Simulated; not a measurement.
# Se2SmK, r2SCAN +U: a self-consistent calculation at fixed positions

Program: an electronic-structure code (development build), plane waves with its own PAW datasets. The cell is a known structure type with other elements put in, at an estimated volume. It was generated, and needn't be a real material.

## Input

Lengths are in Å, energies in eV and positions fractional. Keys for the starting density, mixing and convergence are left out.

```yaml
crystal:
  lattice:
    - [2.098522, 3.634745, 0.0]
    - [-2.098522, 3.634745, 0.0]
    - [0.0, -2.423163, 7.729734]
  atoms:
    - { symbol: Se, position: [0.2337, 0.2337, 0.7011] }
    - { symbol: Se, position: [0.7663, 0.7663, 0.2989] }
    - { symbol: Sm, position: [0.5, 0.5, 0.5] }
    - { symbol: K, position: [0.0, 0.0, 0.0] }
kpoints:
  mp_grid: { grid: [5, 5, 3], shift: [0.5, 0.5, 0.0] }
magnetization:
  spin_polarized: false
scf:
  occupations: { method: fermi_dirac }
hamiltonian:
  pseudopotentials: { kind: paw }
  xc: r2scan
  hubbard:
    projectors: all-electron-ortho-atomic
    sites: [{ species: Sm, l: f, u_eff: 7.17 }]
basis:
  ecutwfc: 500
```

## Result

- Free energy: -20757.5372 eV per cell, -5189.3843 eV per atom (its zero depends on the PAW datasets)
- Energy extrapolated to zero smearing: -20757.4920 eV per cell
- Valence electrons: 57
- k-points at the start of the run: 24
- Spin: not polarised

Electrons near each atom are the smooth valence density's integral over a sphere (radii in Å: Se 1.40, Sm 1.40, K 1.40). The spheres may overlap, only waves up to 11 Å⁻¹ are summed, and the values aren't ionic charges.

| Atom | Electrons |
|---|---|
| Se 1 | 15.14 |
| Se 2 | 15.14 |
| Sm 3 | 13.71 |
| K 4 | 7.82 |

Eigenvalues of the Hubbard occupation matrices (for one spin):

- Sm 3 4f: 0.00 0.00 0.00 0.01 0.76 0.99 1.00

Long-wave Fourier components of the smooth valence density, as its integral over the cell times exp(-iG·r), in electrons:

| h k l | d, Å | Re | Im |
|---|---|---|---|
| 0 0 1 | 7.730 | -15.4 | 0.00 |
| 0 0 2 | 3.865 | -3.98 | 0.00 |
| 0 1 0 | 3.591 | -1.76 | 0.00 |
| 1 0 0 | 3.591 | -1.76 | 0.00 |
| 1 1 -1 | 3.591 | -1.78 | 0.00 |
| 0 1 -1 | 3.468 | -7.86 | 0.00 |
| 1 0 -1 | 3.468 | -7.86 | 0.00 |
| 1 1 0 | 3.468 | -7.90 | 0.00 |
| 0 1 1 | 3.079 | 34.6 | 0.00 |
| 1 0 1 | 3.079 | 34.6 | 0.00 |
| 1 1 -2 | 3.079 | 34.5 | 0.00 |
| 0 1 -2 | 2.861 | 6.89 | 0.00 |
| 1 0 -2 | 2.861 | 6.89 | 0.00 |
| 1 1 1 | 2.861 | 6.91 | 0.00 |

This state isn't known to be the ground state.
